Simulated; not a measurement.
# Ba2Ni2Sb2F2, PBEsol +U with spin-orbit coupling: a self-consistent calculation at fixed positions

Program: an electronic-structure code (development build), plane waves with its own PAW datasets. The cell is a known structure type with other elements put in, at an estimated volume. It was generated, and needn't be a real material.

## Input

Lengths are in Å, energies in eV and positions fractional. Keys for the starting density, mixing and convergence are left out.

```yaml
crystal:
  lattice:
    - [4.386144, 0.0, 0.0]
    - [0.0, 4.386144, 0.0]
    - [0.0, 0.0, 9.329368]
  atoms:
    - { symbol: Ba, position: [0.25, 0.25, 0.35865] }
    - { symbol: Ba, position: [0.75, 0.75, 0.64135] }
    - { symbol: Ni, position: [0.25, 0.75, 0.0], spin: 2, spin_axis: [0.0, 0.0, 1.0] }
    - { symbol: Ni, position: [0.75, 0.25, 0.0], spin: 2, spin_axis: [0.0, 0.0, 1.0] }
    - { symbol: Sb, position: [0.25, 0.25, 0.81486] }
    - { symbol: Sb, position: [0.75, 0.75, 0.18514] }
    - { symbol: F, position: [0.25, 0.75, 0.5] }
    - { symbol: F, position: [0.75, 0.25, 0.5] }
kpoints:
  mp_grid: { grid: [4, 4, 2], shift: [0.0, 0.0, 0.5] }
magnetization:
  noncollinear: true
  spin_orbit: true
scf:
  occupations: { method: fermi_dirac }
hamiltonian:
  pseudopotentials: { kind: paw_fr }
  xc: pbesol
  hubbard:
    projectors: all-electron-ortho-atomic
    sites: [{ species: Ni, l: d, u_eff: 3.74 }]
basis:
  ecutwfc: 420
```

## Result

- Free energy: -37770.8275 eV per cell, -4721.3534 eV per atom (its zero depends on the PAW datasets)
- Energy extrapolated to zero smearing: -37770.7725 eV per cell
- Valence electrons: 100
- k-points at the start of the run: 32 (the crystal's symmetry wasn't imposed)
- Spin: spinor wavefunctions
- Total spin moment of the cell: about (0.0, 0.0, -0.5) μB

Electrons near each atom are the smooth valence density's integral over a sphere (radii in Å: Ba 1.40, Ni 1.38, Sb 1.40, F 0.96). The spheres may overlap, only waves up to 11 Å⁻¹ are summed, and the values aren't ionic charges. The spin moments are the program's own, under a smooth weight round each atom that overlaps its neighbours', so an atom can show some of a neighbour's spin and they needn't add up to the total.

| Atom | Electrons | Spin moment (x, y, z), μB |
|---|---|---|
| Ba 1 | 7.40 | 0.00, 0.00, 0.00 |
| Ba 2 | 7.40 | 0.00, 0.00, 0.00 |
| Ni 3 | 17.22 | 0.00, 0.00, -0.19 |
| Ni 4 | 17.22 | 0.00, 0.00, -0.19 |
| Sb 5 | 13.12 | 0.00, 0.00, -0.02 |
| Sb 6 | 13.12 | 0.00, 0.00, -0.02 |
| F 7 | 6.71 | 0.00, 0.00, 0.00 |
| F 8 | 6.71 | 0.00, 0.00, 0.00 |

Eigenvalues of the Hubbard occupation matrices (spin and orbital together):

- Ni 3 3d: 0.09 0.94 0.95 0.95 0.96 0.97 0.98 0.98 0.98 0.98
- Ni 4 3d: 0.09 0.94 0.95 0.95 0.96 0.97 0.98 0.98 0.98 0.98

Long-wave Fourier components of the smooth valence density, as its integral over the cell times exp(-iG·r), in electrons:

| h k l | d, Å | Re | Im |
|---|---|---|---|
| 0 0 1 | 9.329 | 21.3 | 0.00 |
| 0 0 2 | 4.665 | 25.8 | 0.00 |
| 0 1 1 | 3.969 | 11.9 | 0.00 |
| 0 1 -1 | 3.969 | -11.9 | 0.00 |
| 1 0 1 | 3.969 | 11.9 | 0.00 |
| 1 0 -1 | 3.969 | -11.9 | 0.00 |
| 0 1 2 | 3.195 | 21.1 | 0.00 |
| 0 1 -2 | 3.195 | -21.1 | 0.00 |
| 1 0 2 | 3.195 | 21.1 | 0.00 |
| 1 0 -2 | 3.195 | -21.1 | 0.00 |
| 0 0 3 | 3.110 | 5.71 | 0.00 |
| 1 1 0 | 3.102 | 13.3 | 0.00 |
| 1 -1 0 | 3.102 | -13.3 | 0.00 |
| 1 1 1 | 2.943 | 13.3 | 0.00 |

This state isn't known to be the ground state.
